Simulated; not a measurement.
# H3F6, a composed functional: a self-consistent calculation at fixed positions

Program: an electronic-structure code (development build), plane waves with its own PAW datasets. The cell is a known structure type with other elements put in, then strained and with its atoms displaced. It was generated, and needn't be a real material.

## Input

Lengths are in Å, energies in eV and positions fractional. Keys for the starting density, mixing and convergence are left out.

```yaml
crystal:
  lattice:
    - [4.656727, 0.039709, -0.024909]
    - [-2.293974, 4.106423, 0.003046]
    - [-0.02755, -0.012015, 5.083028]
  atoms:
    - { symbol: H, position: [0.467188, 0.979185, 0.32936] }
    - { symbol: H, position: [0.003082, 0.467387, 0.673929] }
    - { symbol: H, position: [0.521894, 0.514882, 0.001418] }
    - { symbol: F, position: [0.411347, 0.262274, 0.212588] }
    - { symbol: F, position: [0.72358, 0.142223, 0.547748] }
    - { symbol: F, position: [0.839128, 0.585607, 0.875972] }
    - { symbol: F, position: [0.278821, 0.428414, 0.794626] }
    - { symbol: F, position: [0.145852, 0.742148, 0.457955] }
    - { symbol: F, position: [0.582571, 0.845278, 0.122495] }
kpoints:
  mp_grid: { grid: [5, 4, 4], shift: [0.0, 0.0, 0.0] }
magnetization:
  spin_polarized: false
scf:
  occupations: { method: fermi_dirac }
  lower_state_search: "off"
hamiltonian:
  pseudopotentials: { kind: paw }
  xc: { exchange: b88, correlation: pbe }
basis:
  ecutwfc: 420
```

## Result

- Free energy: -4892.3089 eV per cell, -543.5899 eV per atom (its zero depends on the PAW datasets)
- Energy extrapolated to zero smearing: -4892.0414 eV per cell
- Valence electrons: 45
- k-points at the start of the run: 42
- Spin: not polarised

Electrons near each atom are the smooth valence density's integral over a sphere (radii in Å: H 0.66, F 0.96). The spheres may overlap, only waves up to 11 Å⁻¹ are summed, and the values aren't ionic charges.

| Atom | Electrons |
|---|---|
| H 1 | 0.42 |
| H 2 | 0.39 |
| H 3 | 0.44 |
| F 4 | 6.47 |
| F 5 | 6.46 |
| F 6 | 6.48 |
| F 7 | 6.50 |
| F 8 | 6.46 |
| F 9 | 6.48 |

Long-wave Fourier components of the smooth valence density, as its integral over the cell times exp(-iG·r), in electrons:

| h k l | d, Å | Re | Im |
|---|---|---|---|
| 0 0 1 | 5.083 | 0.16 | 0.19 |
| 0 1 0 | 4.126 | -4.76 | 0.78 |
| 1 0 0 | 4.085 | -6.13 | 0.09 |
| 1 -1 0 | 4.026 | -4.22 | -0.43 |
| 0 1 -1 | 3.210 | -7.10 | 11.7 |
| 1 0 -1 | 3.202 | -3.71 | -6.37 |
| 0 1 1 | 3.196 | -5.12 | -7.34 |
| 1 -1 -1 | 3.167 | 13.6 | 0.68 |
| 1 0 1 | 3.166 | -7.30 | 10.8 |
| 1 -1 1 | 3.145 | 8.38 | 0.57 |
| 0 0 2 | 2.541 | -0.07 | 0.11 |
| 1 1 0 | 2.386 | -5.26 | 10.6 |
| 1 -2 0 | 2.351 | -6.19 | 9.69 |
| 2 -1 0 | 2.328 | -5.29 | -10.8 |

This state isn't known to be the ground state.
